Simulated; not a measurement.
# O4IPrBi2, PBE: a self-consistent calculation at fixed positions

Program: an electronic-structure code (development build), plane waves with its own PAW datasets. The cell is strained, with displaced atoms. It was generated, and needn't be a real material.

## Input

Lengths are in Å, energies in eV and positions fractional. Keys for the starting density, mixing and convergence are left out.

```yaml
crystal:
  lattice:
    - [3.862531, -0.075363, -0.061142]
    - [-0.075363, 3.948619, -0.071535]
    - [-0.14818, -0.173368, 10.035329]
  atoms:
    - { symbol: O, position: [0.472926, 0.016609, 0.854329] }
    - { symbol: O, position: [0.996895, 0.513873, 0.85202] }
    - { symbol: O, position: [0.505734, 0.015636, 0.146078] }
    - { symbol: O, position: [0.988508, 0.505769, 0.141558] }
    - { symbol: I, position: [0.992955, 0.002843, 0.500359] }
    - { symbol: Pr, position: [0.041428, 0.990308, 0.002122] }
    - { symbol: Bi, position: [0.492098, 0.51236, 0.733977] }
    - { symbol: Bi, position: [0.477138, 0.475066, 0.264514] }
kpoints:
  mp_grid: { grid: [5, 5, 2], shift: [0.5, 0.0, 0.5] }
magnetization:
  spin_polarized: false
scf:
  occupations: { method: fermi_dirac }
  lower_state_search: "off"
hamiltonian:
  pseudopotentials: { kind: paw }
  xc: pbe
basis:
  ecutwfc: 420
```

## Result

- Free energy: -41514.1188 eV per cell, -5189.2649 eV per atom (its zero depends on the PAW datasets)
- Energy extrapolated to zero smearing: -41513.8777 eV per cell
- Valence electrons: 84
- k-points at the start of the run: 25
- Spin: not polarised

Electrons near each atom are the smooth valence density's integral over a sphere (radii in Å: O 0.95, I 1.40, Pr 1.40, Bi 1.40). The spheres may overlap, only waves up to 11 Å⁻¹ are summed, and the values aren't ionic charges.

| Atom | Electrons |
|---|---|
| O 1 | 5.66 |
| O 2 | 5.66 |
| O 3 | 5.69 |
| O 4 | 5.66 |
| I 5 | 15.11 |
| Pr 6 | 10.50 |
| Bi 7 | 12.67 |
| Bi 8 | 12.70 |

Long-wave Fourier components of the smooth valence density, as the integral over the cell of the density times exp(-iG·r), in electrons:

| h k l | d, Å | Re | Im |
|---|---|---|---|
| 0 0 1 | 10.027 | 7.45 | 0.01 |
| 0 0 2 | 5.013 | -4.83 | -0.61 |
| 0 1 0 | 3.945 | 0.41 | -0.93 |
| 1 0 0 | 3.859 | 0.21 | -3.49 |
| 0 1 -1 | 3.717 | -0.45 | 0.72 |
| 1 0 -1 | 3.640 | -3.00 | -2.36 |
| 0 1 1 | 3.626 | -5.11 | 0.18 |
| 1 0 1 | 3.564 | -2.72 | -2.18 |
| 0 0 3 | 3.342 | -17.4 | -0.62 |
| 0 1 -2 | 3.156 | 32.4 | 0.79 |
| 1 0 -2 | 3.106 | 30.8 | 0.59 |
| 0 1 2 | 3.047 | 31.5 | 0.90 |
| 1 0 2 | 3.012 | 32.3 | 0.49 |
| 1 -1 0 | 2.814 | 11.8 | -2.58 |

This state isn't known to be the ground state. Spin polarisation was switched off, and a magnetic state may lie much lower.
